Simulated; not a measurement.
# C4ONF3H6, r2SCAN: a self-consistent calculation at fixed positions

Program: an electronic-structure code (development build), plane waves with its own PAW datasets. The system is an isolated atom, molecule or cluster in a periodic box.

## Input

Lengths are in Å, energies in eV and positions fractional. Keys for the starting density, mixing and convergence are left out.

```yaml
crystal:
  lattice:
    - [13.818145, 0.0, 0.0]
    - [0.0, 13.420054, 0.0]
    - [0.0, 0.0, 13.504739]
  atoms:
    - { symbol: C, position: [0.507203497, 0.560116929, 0.553326044] }
    - { symbol: C, position: [0.394713818, 0.530148201, 0.573725157] }
    - { symbol: O, position: [0.366408249, 0.472349777, 0.487969253] }
    - { symbol: C, position: [0.44102582, 0.483393791, 0.416910175] }
    - { symbol: "N", position: [0.531359529, 0.513295749, 0.461822808] }
    - { symbol: C, position: [0.583419868, 0.418182318, 0.487578812] }
    - { symbol: F, position: [0.556953208, 0.542513931, 0.636157155] }
    - { symbol: H, position: [0.49572499, 0.638466657, 0.539489826] }
    - { symbol: H, position: [0.351117819, 0.592294733, 0.577844522] }
    - { symbol: H, position: [0.392044018, 0.483260712, 0.640733757] }
    - { symbol: H, position: [0.448215216, 0.418656833, 0.374825409] }
    - { symbol: H, position: [0.419837601, 0.548800934, 0.359266243] }
    - { symbol: H, position: [0.648882181, 0.4367509, 0.529522759] }
    - { symbol: F, position: [0.610067515, 0.36744282, 0.406265212] }
    - { symbol: F, position: [0.527291501, 0.361533343, 0.542674683] }
kpoints:
  mp_grid: { grid: [1, 1, 1], shift: [0.0, 0.0, 0.0] }
magnetization:
  spin_polarized: false
scf:
  occupations: { method: fermi_dirac, width: 0.0152 }
  lower_state_search: "off"
hamiltonian:
  pseudopotentials: { kind: paw }
  xc: r2scan
basis:
  ecutwfc: 500
```

## Result

- Free energy: -4481.6410 eV per cell, -298.7761 eV per atom (its zero depends on the PAW datasets)
- Energy extrapolated to zero smearing: -4481.6410 eV per cell
- Valence electrons: 54
- k-points at the start of the run: 1
- Spin: not polarised

Electrons near each atom are the smooth valence density's integral over a sphere (radii in Å: C 1.06, O 0.95, N 1.02, F 0.96, H 0.66). The spheres may overlap, only waves up to 11 Å⁻¹ are summed, and the values aren't ionic charges.

| Atom | Electrons |
|---|---|
| C 1 | 5.13 |
| C 2 | 4.70 |
| O 3 | 5.97 |
| C 4 | 4.87 |
| N 5 | 5.58 |
| C 6 | 5.48 |
| F 7 | 6.89 |
| H 8 | 0.92 |
| H 9 | 0.97 |
| H 10 | 0.87 |
| H 11 | 0.95 |
| H 12 | 0.78 |
| H 13 | 0.90 |
| F 14 | 6.88 |
| F 15 | 6.92 |

Long-wave Fourier components of the smooth valence density, as its integral over the cell times exp(-iG·r), in electrons:

| h k l | d, Å | Re | Im |
|---|---|---|---|
| 1 0 0 | 13.818 | -45.9 | 1.47 |
| 0 0 1 | 13.505 | -46.6 | 2.51 |
| 0 1 0 | 13.420 | -46.2 | -8.80 |
| 1 0 1 | 9.658 | 40.3 | -3.50 |
| 1 0 -1 | 9.658 | 38.8 | 1.96 |
| 1 1 0 | 9.627 | 43.5 | 7.61 |
| 1 -1 0 | 9.627 | 34.8 | -6.67 |
| 0 1 1 | 9.519 | 35.5 | 5.59 |
| 0 1 -1 | 9.519 | 43.9 | 11.2 |
| 1 1 1 | 7.839 | -34.3 | -6.59 |
| 1 1 -1 | 7.839 | -40.6 | -8.92 |
| 1 -1 1 | 7.839 | -33.1 | 10.3 |
| 1 -1 -1 | 7.839 | -26.3 | 1.62 |
| 2 0 0 | 6.909 | 26.7 | -4.65 |

This state isn't known to be the ground state.
